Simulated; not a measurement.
# Mo6Ge2, PBE with spin-orbit coupling: a self-consistent calculation at fixed positions

Program: an electronic-structure code (development build), plane waves with its own PAW datasets. The cell is a known structure type with other elements put in, at an estimated volume. It was generated, and needn't be a real material.

## Input

Lengths are in Å, energies in eV and positions fractional. Keys for the starting density, mixing and convergence are left out.

```yaml
crystal:
  lattice:
    - [4.926167, 0.0, 0.0]
    - [0.0, 4.926167, 0.0]
    - [0.0, 0.0, 4.926167]
  atoms:
    - { symbol: Mo, position: [0.25, 0.0, 0.5] }
    - { symbol: Mo, position: [0.5, 0.75, 0.0] }
    - { symbol: Mo, position: [0.75, 0.0, 0.5] }
    - { symbol: Mo, position: [0.5, 0.25, 0.0] }
    - { symbol: Mo, position: [0.0, 0.5, 0.75] }
    - { symbol: Mo, position: [0.0, 0.5, 0.25] }
    - { symbol: Ge, position: [0.0, 0.0, 0.0] }
    - { symbol: Ge, position: [0.5, 0.5, 0.5] }
kpoints:
  mp_grid: { grid: [4, 4, 4], shift: [0.5, 0.5, 0.5] }
magnetization:
  noncollinear: true
  spin_orbit: true
scf:
  occupations: { method: fermi_dirac }
hamiltonian:
  pseudopotentials: { kind: paw_fr }
  xc: pbe
basis:
  ecutwfc: 420
```

## Result

- Free energy: -38334.6471 eV per cell, -4791.8309 eV per atom (its zero depends on the PAW datasets)
- Energy extrapolated to zero smearing: -38334.5940 eV per cell
- Valence electrons: 112
- k-points at the start of the run: 4
- Spin: spinor wavefunctions, with every site's spin moment under 0.01 μB

Electrons near each atom are the smooth valence density's integral over a sphere (radii in Å: Mo 1.40, Ge 1.40). The spheres may overlap, only waves up to 11 Å⁻¹ are summed, and the values aren't ionic charges.

| Atom | Electrons |
|---|---|
| Mo 1 | 12.94 |
| Mo 2 | 12.94 |
| Mo 3 | 12.94 |
| Mo 4 | 12.94 |
| Mo 5 | 12.94 |
| Mo 6 | 12.94 |
| Ge 7 | 13.51 |
| Ge 8 | 13.51 |

Long-wave Fourier components of the smooth valence density, as its integral over the cell times exp(-iG·r), in electrons:

| h k l | d, Å | Re | Im |
|---|---|---|---|
| 0 1 1 | 3.483 | 3.11 | 0.00 |
| 0 1 -1 | 3.483 | 3.11 | 0.00 |
| 1 0 1 | 3.483 | 3.11 | 0.00 |
| 1 0 -1 | 3.483 | 3.11 | 0.00 |
| 1 1 0 | 3.483 | 3.11 | 0.00 |
| 1 -1 0 | 3.483 | 3.11 | 0.00 |
| 0 0 2 | 2.463 | 29.3 | 0.00 |
| 0 2 0 | 2.463 | 29.3 | 0.00 |
| 2 0 0 | 2.463 | 29.3 | 0.00 |
| 0 1 2 | 2.203 | 20.4 | 0.00 |
| 0 1 -2 | 2.203 | 20.4 | 0.00 |
| 0 2 1 | 2.203 | -20.4 | 0.00 |
| 0 2 -1 | 2.203 | -20.4 | 0.00 |
| 1 0 2 | 2.203 | -20.4 | 0.00 |

This state isn't known to be the ground state.
